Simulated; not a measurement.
# F3KCu, a composed functional: a self-consistent calculation at fixed positions

Program: an electronic-structure code (development build), plane waves with its own PAW datasets. The cell is a known structure type with other elements put in, at an estimated volume. It was generated, and needn't be a real material.

## Input

Lengths are in Å, energies in eV and positions fractional. Keys for the starting density, mixing and convergence are left out.

```yaml
crystal:
  lattice:
    - [4.244818, 0.0, 0.0]
    - [0.0, 4.244818, 0.0]
    - [0.0, 0.0, 4.244818]
  atoms:
    - { symbol: F, position: [0.5, 0.0, 0.0] }
    - { symbol: F, position: [0.0, 0.5, 0.0] }
    - { symbol: F, position: [0.0, 0.0, 0.5] }
    - { symbol: K, position: [0.5, 0.5, 0.5] }
    - { symbol: Cu, position: [0.0, 0.0, 0.0], spin: 1.0 }
kpoints:
  mp_grid: { grid: [4, 4, 4], shift: [0, 0, 0] }
magnetization:
  spin_polarized: true
scf:
  occupations: { method: fermi_dirac }
hamiltonian:
  pseudopotentials: { kind: paw }
  xc: { exchange: pbe, correlation: pbe, exx: { coeff: 0.384 } }
basis:
  ecutwfc: 420
```

## Result

- Free energy: -10590.9112 eV per cell, -2118.1822 eV per atom (its zero depends on the PAW datasets)
- Energy extrapolated to zero smearing: -10590.9112 eV per cell
- Valence electrons: 49
- k-points at the start of the run: 10
- Spin: collinear
- Total spin moment of the cell: about 1.0 μB

Electrons near each atom are the smooth valence density's integral over a sphere (radii in Å: F 0.96, K 1.40, Cu 1.40). The spheres may overlap, only waves up to 11 Å⁻¹ are summed, and the values aren't ionic charges. The spin moments are the program's own, from other spheres that don't overlap.

| Atom | Electrons | Spin moment, μB |
|---|---|---|
| F 1 | 6.74 | 0.01 |
| F 2 | 6.73 | 0.05 |
| F 3 | 6.74 | 0.01 |
| K 4 | 7.82 | 0.00 |
| Cu 5 | 18.05 | 0.92 |

Long-wave Fourier components of the smooth valence density, as the integral over the cell of the density times exp(-iG·r), in electrons:

| h k l | d, Å | Re | Im |
|---|---|---|---|
| 0 0 1 | 4.245 | 15.9 | 0.00 |
| 0 1 0 | 4.245 | 16.0 | 0.00 |
| 1 0 0 | 4.245 | 15.9 | 0.00 |
| 0 1 1 | 3.002 | 13.8 | 0.00 |
| 0 1 -1 | 3.002 | 13.8 | 0.00 |
| 1 0 1 | 3.002 | 13.7 | 0.00 |
| 1 0 -1 | 3.002 | 13.7 | 0.00 |
| 1 1 0 | 3.002 | 13.8 | 0.00 |
| 1 -1 0 | 3.002 | 13.8 | 0.00 |
| 1 1 1 | 2.451 | -5.66 | 0.00 |
| 1 1 -1 | 2.451 | -5.66 | 0.00 |
| 1 -1 1 | 2.451 | -5.66 | 0.00 |
| 1 -1 -1 | 2.451 | -5.66 | 0.00 |
| 0 0 2 | 2.122 | 27.9 | 0.00 |

A later search on this cell and these settings reached a state 10 meV per atom lower, so the state above isn't the ground state.
